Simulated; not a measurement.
# Ir3Zn3Sn3, PBE: a self-consistent calculation at fixed positions

Program: an electronic-structure code (development build), plane waves with its own PAW datasets. The cell is a known structure type with other elements put in, then strained and with its atoms displaced. It was generated, and needn't be a real material.

## Input

Lengths are in Å, energies in eV and positions fractional. Keys for the starting density, mixing and convergence are left out.

```yaml
crystal:
  lattice:
    - [6.98949, 0.027691, 0.038305]
    - [-3.470764, 6.110396, -0.01042]
    - [0.019158, 0.005043, 3.481321]
  atoms:
    - { symbol: Ir, position: [0.991157, 0.990984, 0.505305] }
    - { symbol: Zn, position: [0.598825, 0.994872, 0.514591] }
    - { symbol: Zn, position: [0.391969, 0.394903, 0.50678] }
    - { symbol: Zn, position: [0.006952, 0.616541, 0.511279] }
    - { symbol: Sn, position: [0.258358, 0.003824, 0.989246] }
    - { symbol: Sn, position: [0.721528, 0.725476, 0.002163] }
    - { symbol: Sn, position: [0.998471, 0.260613, 0.992718] }
    - { symbol: Ir, position: [0.33502, 0.667195, 0.007283] }
    - { symbol: Ir, position: [0.666123, 0.333548, 0.006588] }
kpoints:
  mp_grid: { grid: [3, 3, 5], shift: [0.0, 0.0, 0.5] }
magnetization:
  spin_polarized: false
scf:
  occupations: { method: fermi_dirac }
  lower_state_search: "off"
hamiltonian:
  pseudopotentials: { kind: paw }
  xc: pbe
basis:
  ecutwfc: 420
```

## Result

- Free energy: -63835.5582 eV per cell, -7092.8398 eV per atom (its zero depends on the PAW datasets)
- Energy extrapolated to zero smearing: -63835.5141 eV per cell
- Valence electrons: 129
- k-points at the start of the run: 23
- Spin: not polarised

Electrons near each atom are the smooth valence density's integral over a sphere (radii in Å: Ir 1.40, Zn 1.40, Sn 1.40). The spheres may overlap, only waves up to 11 Å⁻¹ are summed, and the values aren't ionic charges.

| Atom | Electrons |
|---|---|
| Ir 1 | 16.56 |
| Zn 2 | 11.33 |
| Zn 3 | 11.34 |
| Zn 4 | 11.32 |
| Sn 5 | 12.62 |
| Sn 6 | 12.65 |
| Sn 7 | 12.60 |
| Ir 8 | 16.04 |
| Ir 9 | 15.99 |

Long-wave Fourier components of the smooth valence density, as its integral over the cell times exp(-iG·r), in electrons:

| h k l | d, Å | Re | Im |
|---|---|---|---|
| 0 1 0 | 6.124 | 3.54 | 1.43 |
| 1 0 0 | 6.091 | 2.57 | -0.15 |
| 1 -1 0 | 6.050 | 4.71 | 0.17 |
| 1 1 0 | 3.537 | 12.5 | 0.07 |
| 1 -2 0 | 3.513 | 11.0 | -0.03 |
| 2 -1 0 | 3.494 | 10.9 | -0.66 |
| 0 0 1 | 3.481 | 11.5 | 2.18 |
| 0 2 0 | 3.062 | 3.59 | -0.28 |
| 2 0 0 | 3.046 | 5.54 | -1.14 |
| 1 0 1 | 3.037 | -8.61 | 1.08 |
| 0 1 1 | 3.030 | -8.92 | -0.17 |
| 1 -1 1 | 3.028 | -7.82 | 0.21 |
| 2 -2 0 | 3.025 | 3.97 | 0.07 |
| 0 1 -1 | 3.023 | -9.52 | -2.91 |

This state isn't known to be the ground state.
